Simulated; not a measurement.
# Hg3Pr, PBE: a self-consistent calculation at fixed positions

Program: an electronic-structure code (development build), plane waves with its own PAW datasets. The cell is a known structure type with other elements put in, then strained and with its atoms displaced. It was generated, and needn't be a real material.

## Input

Lengths are in Å, energies in eV and positions fractional. Keys for the starting density, mixing and convergence are left out.

```yaml
crystal:
  lattice:
    - [4.746918, -0.026607, 0.014249]
    - [-0.026607, 4.73378, -0.022462]
    - [0.014249, -0.022462, 4.747009]
  atoms:
    - { symbol: Hg, position: [0.982368, 0.426402, 0.466734] }
    - { symbol: Hg, position: [0.49895, 0.998213, 0.476943] }
    - { symbol: Hg, position: [0.540835, 0.529093, 0.960587] }
    - { symbol: Pr, position: [0.999145, 0.055832, 0.011762] }
kpoints:
  mp_grid: { grid: [4, 4, 4], shift: [0.0, 0.0, 0.0] }
magnetization:
  spin_polarized: false
scf:
  occupations: { method: fermi_dirac }
  lower_state_search: "off"
hamiltonian:
  pseudopotentials: { kind: paw }
  xc: pbe
basis:
  ecutwfc: 420
```

## Result

- Free energy: -48375.0483 eV per cell, -12093.7621 eV per atom (its zero depends on the PAW datasets)
- Energy extrapolated to zero smearing: -48374.7624 eV per cell
- Valence electrons: 73
- k-points at the start of the run: 36
- Spin: not polarised

Electrons near each atom are the smooth valence density's integral over a sphere (radii in Å: Hg 1.40, Pr 1.40). The spheres may overlap, only waves up to 11 Å⁻¹ are summed, and the values aren't ionic charges.

| Atom | Electrons |
|---|---|
| Hg 1 | 18.65 |
| Hg 2 | 18.58 |
| Hg 3 | 18.57 |
| Pr 4 | 10.43 |

Long-wave Fourier components of the smooth valence density, as its integral over the cell times exp(-iG·r), in electrons:

| h k l | d, Å | Re | Im |
|---|---|---|---|
| 0 0 1 | 4.747 | -7.47 | -2.45 |
| 1 0 0 | 4.747 | -7.05 | 5.90 |
| 0 1 0 | 4.733 | -6.04 | -7.23 |
| 1 -1 0 | 3.371 | -6.82 | 6.09 |
| 0 1 -1 | 3.368 | -6.54 | 9.17 |
| 1 0 1 | 3.366 | -6.67 | -2.53 |
| 1 0 -1 | 3.346 | -5.57 | 6.60 |
| 0 1 1 | 3.336 | -10.5 | 2.79 |
| 1 1 0 | 3.333 | -6.67 | -15.6 |
| 1 -1 1 | 2.763 | 39.1 | 3.34 |
| 1 -1 -1 | 2.734 | 36.3 | -9.47 |
| 1 1 -1 | 2.731 | 35.6 | -5.94 |
| 1 1 1 | 2.725 | 35.0 | 5.79 |
| 0 0 2 | 2.373 | 30.8 | 10.9 |

This state isn't known to be the ground state.
